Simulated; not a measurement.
# SeV3O6, a composed functional: a self-consistent calculation at fixed positions

Program: an electronic-structure code (development build), plane waves with its own PAW datasets. The cell is a known structure type with other elements put in, at an estimated volume. It was generated, and needn't be a real material.

## Input

Lengths are in Å, energies in eV and positions fractional. Keys for the starting density, mixing and convergence are left out.

```yaml
crystal:
  lattice:
    - [5.05234068, 0.0, 0.0]
    - [-2.52617034, 4.37545746, 0.0]
    - [-2.52617034, 1.45848549, 4.5394825]
  atoms:
    - { symbol: Se, position: [0.148, 0.852, 0.444] }
    - { symbol: V, position: [0.648, 0.352, 0.944] }
    - { symbol: V, position: [0.352, 0.648, 0.056] }
    - { symbol: O, position: [0.444, 0.25, 0.25] }
    - { symbol: O, position: [0.75, 0.944, 0.25] }
    - { symbol: O, position: [0.056, 0.556, 0.25] }
    - { symbol: V, position: [0.852, 0.148, 0.556] }
    - { symbol: O, position: [0.556, 0.75, 0.75] }
    - { symbol: O, position: [0.25, 0.056, 0.75] }
    - { symbol: O, position: [0.944, 0.444, 0.75] }
kpoints:
  mp_grid: { grid: [4, 4, 4], shift: [0.0, 0.0, 0.0] }
magnetization:
  spin_polarized: false
scf:
  occupations: { method: gaussian, width: 0.0663 }
  lower_state_search: "off"
hamiltonian:
  pseudopotentials: { kind: paw }
  xc: { exchange: { slater: 0.6, b88: 0.4 }, correlation: pbesol }
basis:
  ecutwfc: 420
```

## Result

- Free energy: -17368.4733 eV per cell, -1736.8473 eV per atom (its zero depends on the PAW datasets)
- Energy extrapolated to zero smearing: -17368.4628 eV per cell
- Valence electrons: 91
- k-points at the start of the run: 14
- Spin: not polarised

Electrons near each atom are the smooth valence density's integral over a sphere (radii in Å: Se 1.40, V 1.40, O 0.95). The spheres may overlap, only waves up to 11 Å⁻¹ are summed, and the values aren't ionic charges.

| Atom | Electrons |
|---|---|
| Se 1 | 15.59 |
| V 2 | 12.93 |
| V 3 | 12.91 |
| O 4 | 5.72 |
| O 5 | 5.72 |
| O 6 | 5.72 |
| V 7 | 12.93 |
| O 8 | 5.72 |
| O 9 | 5.72 |
| O 10 | 5.72 |

Long-wave Fourier components of the smooth valence density, as its integral over the cell times exp(-iG·r), in electrons:

| h k l | d, Å | Re | Im |
|---|---|---|---|
| 0 0 1 | 4.540 | -2.44 | -0.87 |
| 0 1 0 | 4.166 | 1.51 | 2.06 |
| 1 -1 -1 | 4.166 | 1.51 | 2.06 |
| 1 0 0 | 4.166 | 1.51 | -2.06 |
| 1 0 -1 | 3.681 | -14.5 | 2.38 |
| 0 1 1 | 3.681 | -14.5 | -2.38 |
| 1 -1 0 | 3.681 | -14.5 | -2.38 |
| 0 1 -1 | 2.687 | -24.9 | -1.26 |
| 1 0 1 | 2.687 | -24.9 | 1.26 |
| 1 -1 -2 | 2.687 | -24.9 | -1.26 |
| 1 1 0 | 2.526 | 20.0 | 0.00 |
| 1 -2 -1 | 2.526 | 20.0 | 0.00 |
| 2 -1 -1 | 2.526 | 20.0 | 0.00 |
| 0 1 2 | 2.312 | -0.14 | 2.16 |

This state isn't known to be the ground state.
